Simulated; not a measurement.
# Fe6Ge6Mg, r2SCAN +U: a self-consistent calculation at fixed positions

Program: an electronic-structure code (development build), plane waves with its own PAW datasets. The cell is strained, with displaced atoms. It was generated, and needn't be a real material.

## Input

Lengths are in Å, energies in eV and positions fractional. Keys for the starting density, mixing and convergence are left out.

```yaml
crystal:
  lattice:
    - [2.500499, 4.330844, 0.004599]
    - [-2.501482, 4.331411, 0.001988]
    - [0.004145, 0.006038, 7.924519]
  atoms:
    - { symbol: Fe, position: [0.511299, 0.493859, 0.22759] }
    - { symbol: Fe, position: [0.504522, 0.982943, 0.258326] }
    - { symbol: Fe, position: [0.996413, 0.488265, 0.257238] }
    - { symbol: Fe, position: [0.002519, 0.499857, 0.746299] }
    - { symbol: Fe, position: [0.477678, 0.007426, 0.757526] }
    - { symbol: Fe, position: [0.498657, 0.486501, 0.746492] }
    - { symbol: Ge, position: [0.325202, 0.357118, 0.009051] }
    - { symbol: Ge, position: [0.624295, 0.671313, 0.002171] }
    - { symbol: Mg, position: [0.987423, 0.008387, 0.999943] }
    - { symbol: Ge, position: [0.99695, 0.005616, 0.34513] }
    - { symbol: Ge, position: [0.009242, 0.994827, 0.670563] }
    - { symbol: Ge, position: [0.356527, 0.328908, 0.511494] }
    - { symbol: Ge, position: [0.698577, 0.654606, 0.513389] }
kpoints:
  mp_grid: { grid: [4, 4, 3], shift: [0.0, 0.0, 0.0] }
magnetization:
  spin_polarized: false
scf:
  occupations: { method: fermi_dirac }
  lower_state_search: "off"
hamiltonian:
  pseudopotentials: { kind: paw }
  xc: r2scan
  hubbard:
    projectors: all-electron-ortho-atomic
    sites: [{ species: Fe, l: d, u_eff: 6.56 }]
basis:
  ecutwfc: 500
```

## Result

- Free energy: -54623.6741 eV per cell, -4201.8211 eV per atom (its zero depends on the PAW datasets)
- Energy extrapolated to zero smearing: -54623.6539 eV per cell
- Valence electrons: 190
- k-points at the start of the run: 26
- Spin: not polarised

Electrons near each atom are the smooth valence density's integral over a sphere (radii in Å: Fe 1.40, Ge 1.40, Mg 1.40). The spheres may overlap, only waves up to 11 Å⁻¹ are summed, and the values aren't ionic charges.

| Atom | Electrons |
|---|---|
| Fe 1 | 16.28 |
| Fe 2 | 16.07 |
| Fe 3 | 16.10 |
| Fe 4 | 16.25 |
| Fe 5 | 16.18 |
| Fe 6 | 16.31 |
| Ge 7 | 13.53 |
| Ge 8 | 13.51 |
| Mg 9 | 8.98 |
| Ge 10 | 13.24 |
| Ge 11 | 13.31 |
| Ge 12 | 13.34 |
| Ge 13 | 13.46 |

Eigenvalues of the Hubbard occupation matrices (for one spin):

- Fe 1 3d: 0.24 0.38 0.93 0.94 0.96
- Fe 2 3d: 0.22 0.33 0.95 0.96 0.97
- Fe 3 3d: 0.19 0.37 0.95 0.96 0.96
- Fe 4 3d: 0.19 0.44 0.93 0.95 0.96
- Fe 5 3d: 0.23 0.38 0.93 0.95 0.96
- Fe 6 3d: 0.25 0.38 0.92 0.95 0.96

Long-wave Fourier components of the smooth valence density, as the integral over the cell of the density times exp(-iG·r), in electrons:

| h k l | d, Å | Re | Im |
|---|---|---|---|
| 0 0 1 | 7.925 | -3.65 | 2.01 |
| 0 1 0 | 4.332 | -20.4 | -1.81 |
| 1 0 0 | 4.331 | -19.8 | -0.65 |
| 1 1 0 | 4.331 | -15.1 | -2.03 |
| 0 0 2 | 3.962 | -36.1 | -5.11 |
| 1 0 1 | 3.803 | -4.77 | -2.97 |
| 1 1 1 | 3.803 | -0.19 | -1.37 |
| 0 1 -1 | 3.801 | -5.59 | 1.04 |
| 0 1 1 | 3.801 | -4.40 | 1.12 |
| 1 1 -1 | 3.798 | 4.49 | -1.30 |
| 1 0 -1 | 3.798 | -12.2 | -3.19 |
| 1 0 2 | 2.926 | -0.41 | 5.95 |
| 1 1 2 | 2.926 | 5.93 | -0.34 |
| 0 1 -2 | 2.924 | 0.32 | -7.14 |

This state isn't known to be the ground state. Spin polarisation was switched off, and a magnetic state may lie much lower.
